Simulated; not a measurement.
# Bi3S3Mg3, a composed functional: a self-consistent calculation at fixed positions

Program: an electronic-structure code (development build), plane waves with its own PAW datasets. The cell is a known structure type with other elements put in, at an estimated volume. It was generated, and needn't be a real material.

## Input

Lengths are in Å, energies in eV and positions fractional. Keys for the starting density, mixing and convergence are left out.

```yaml
crystal:
  lattice:
    - [3.696498, 6.402522, 0.0]
    - [-3.696498, 6.402522, 0.0]
    - [0.0, 0.0, 4.529872]
  atoms:
    - { symbol: Bi, position: [0.3333, 0.3334, 0.5] }
    - { symbol: Bi, position: [0.6667, 0.6666, 0.5] }
    - { symbol: S, position: [0.5712, 0.4288, 0.0] }
    - { symbol: S, position: [0.4288, 0.0, 0.0] }
    - { symbol: S, position: [0.0, 0.5712, 0.0] }
    - { symbol: Bi, position: [0.0, 0.0, 0.0] }
    - { symbol: Mg, position: [0.2442, 0.7558, 0.5] }
    - { symbol: Mg, position: [0.7558, 0.0, 0.5] }
    - { symbol: Mg, position: [0.0, 0.2442, 0.5] }
kpoints:
  mp_grid: { grid: [3, 3, 4], shift: [0.0, 0.0, 0.0] }
magnetization:
  spin_polarized: false
scf:
  occupations: { method: fermi_dirac, width: 0.0618 }
  lower_state_search: "off"
hamiltonian:
  pseudopotentials: { kind: paw }
  xc: { exchange: pbe, correlation: pbe }
basis:
  ecutwfc: 420
```

## Result

- Free energy: -45666.0323 eV per cell, -5074.0036 eV per atom (its zero depends on the PAW datasets)
- Energy extrapolated to zero smearing: -45665.9877 eV per cell
- Valence electrons: 93
- k-points at the start of the run: 12
- Spin: not polarised

Electrons near each atom are the smooth valence density's integral over a sphere (radii in Å: Bi 1.40, S 1.32, Mg 1.40). The spheres may overlap, only waves up to 11 Å⁻¹ are summed, and the values aren't ionic charges.

| Atom | Electrons |
|---|---|
| Bi 1 | 12.75 |
| Bi 2 | 12.75 |
| S 3 | 5.06 |
| S 4 | 5.06 |
| S 5 | 5.06 |
| Bi 6 | 12.94 |
| Mg 7 | 8.94 |
| Mg 8 | 8.94 |
| Mg 9 | 8.94 |

Long-wave Fourier components of the smooth valence density, as its integral over the cell times exp(-iG·r), in electrons:

| h k l | d, Å | Re | Im |
|---|---|---|---|
| 0 1 0 | 6.402 | 5.57 | 0.00 |
| 1 0 0 | 6.402 | 5.58 | 0.00 |
| 1 1 0 | 6.402 | 5.58 | 0.00 |
| 0 0 1 | 4.530 | -22.8 | 0.00 |
| 0 1 1 | 3.698 | 8.07 | 0.00 |
| 0 1 -1 | 3.698 | 8.07 | 0.00 |
| 1 1 1 | 3.698 | 8.05 | 0.00 |
| 1 1 -1 | 3.698 | 8.05 | 0.00 |
| 1 0 1 | 3.698 | 8.05 | 0.00 |
| 1 0 -1 | 3.698 | 8.05 | 0.00 |
| 1 2 0 | 3.696 | 17.4 | 9.03 |
| 1 -1 0 | 3.696 | 17.4 | 9.03 |
| 2 1 0 | 3.696 | 17.4 | -9.03 |
| 0 2 0 | 3.201 | -0.54 | 0.00 |

This state isn't known to be the ground state.
